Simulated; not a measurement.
# LaO4BrBi2, PBE: a self-consistent calculation at fixed positions

Program: an electronic-structure code (development build), plane waves with its own PAW datasets. The cell is a known structure type with other elements put in, at an estimated volume. It was generated, and needn't be a real material.

## Input

Lengths are in Å, energies in eV and positions fractional. Keys for the starting density, mixing and convergence are left out.

```yaml
crystal:
  lattice:
    - [3.920754, 0.0, 0.0]
    - [0.0, 3.920754, 0.0]
    - [0.0, 0.0, 9.253045]
  atoms:
    - { symbol: La, position: [0.0, 0.0, 0.0] }
    - { symbol: O, position: [0.5, 0.0, 0.846] }
    - { symbol: O, position: [0.0, 0.5, 0.846] }
    - { symbol: O, position: [0.5, 0.0, 0.154] }
    - { symbol: O, position: [0.0, 0.5, 0.154] }
    - { symbol: Br, position: [0.0, 0.0, 0.5] }
    - { symbol: Bi, position: [0.5, 0.5, 0.7271] }
    - { symbol: Bi, position: [0.5, 0.5, 0.2729] }
kpoints:
  mp_grid: { grid: [5, 5, 2], shift: [0.0, 0.0, 0.5] }
magnetization:
  spin_polarized: false
scf:
  occupations: { method: gaussian, width: 0.0222 }
  lower_state_search: "off"
hamiltonian:
  pseudopotentials: { kind: paw }
  xc: pbe
basis:
  ecutwfc: 420
```

## Result

- Free energy: -36101.4664 eV per cell, -4512.6833 eV per atom (its zero depends on the PAW datasets)
- Energy extrapolated to zero smearing: -36101.4664 eV per cell
- Valence electrons: 72
- k-points at the start of the run: 6
- Spin: not polarised

Electrons near each atom are the smooth valence density's integral over a sphere (radii in Å: La 1.40, O 0.95, Br 1.40, Bi 1.40). The spheres may overlap, only waves up to 11 Å⁻¹ are summed, and the values aren't ionic charges.

| Atom | Electrons |
|---|---|
| La 1 | 8.39 |
| O 2 | 5.71 |
| O 3 | 5.71 |
| O 4 | 5.71 |
| O 5 | 5.71 |
| Br 6 | 6.07 |
| Bi 7 | 12.71 |
| Bi 8 | 12.71 |

Long-wave Fourier components of the smooth valence density, as its integral over the cell times exp(-iG·r), in electrons:

| h k l | d, Å | Re | Im |
|---|---|---|---|
| 0 0 1 | 9.253 | 12.6 | 0.00 |
| 0 0 2 | 4.627 | -16.9 | 0.00 |
| 0 1 0 | 3.921 | -9.42 | 0.00 |
| 1 0 0 | 3.921 | -9.42 | 0.00 |
| 0 1 1 | 3.610 | 4.34 | 0.00 |
| 0 1 -1 | 3.610 | 4.34 | 0.00 |
| 1 0 1 | 3.610 | 4.34 | 0.00 |
| 1 0 -1 | 3.610 | 4.34 | 0.00 |
| 0 0 3 | 3.084 | -9.88 | 0.00 |
| 0 1 2 | 2.991 | 21.9 | 0.00 |
| 0 1 -2 | 2.991 | 21.9 | 0.00 |
| 1 0 2 | 2.991 | 21.9 | 0.00 |
| 1 0 -2 | 2.991 | 21.9 | 0.00 |
| 1 1 0 | 2.772 | 3.14 | 0.00 |

This state isn't known to be the ground state.
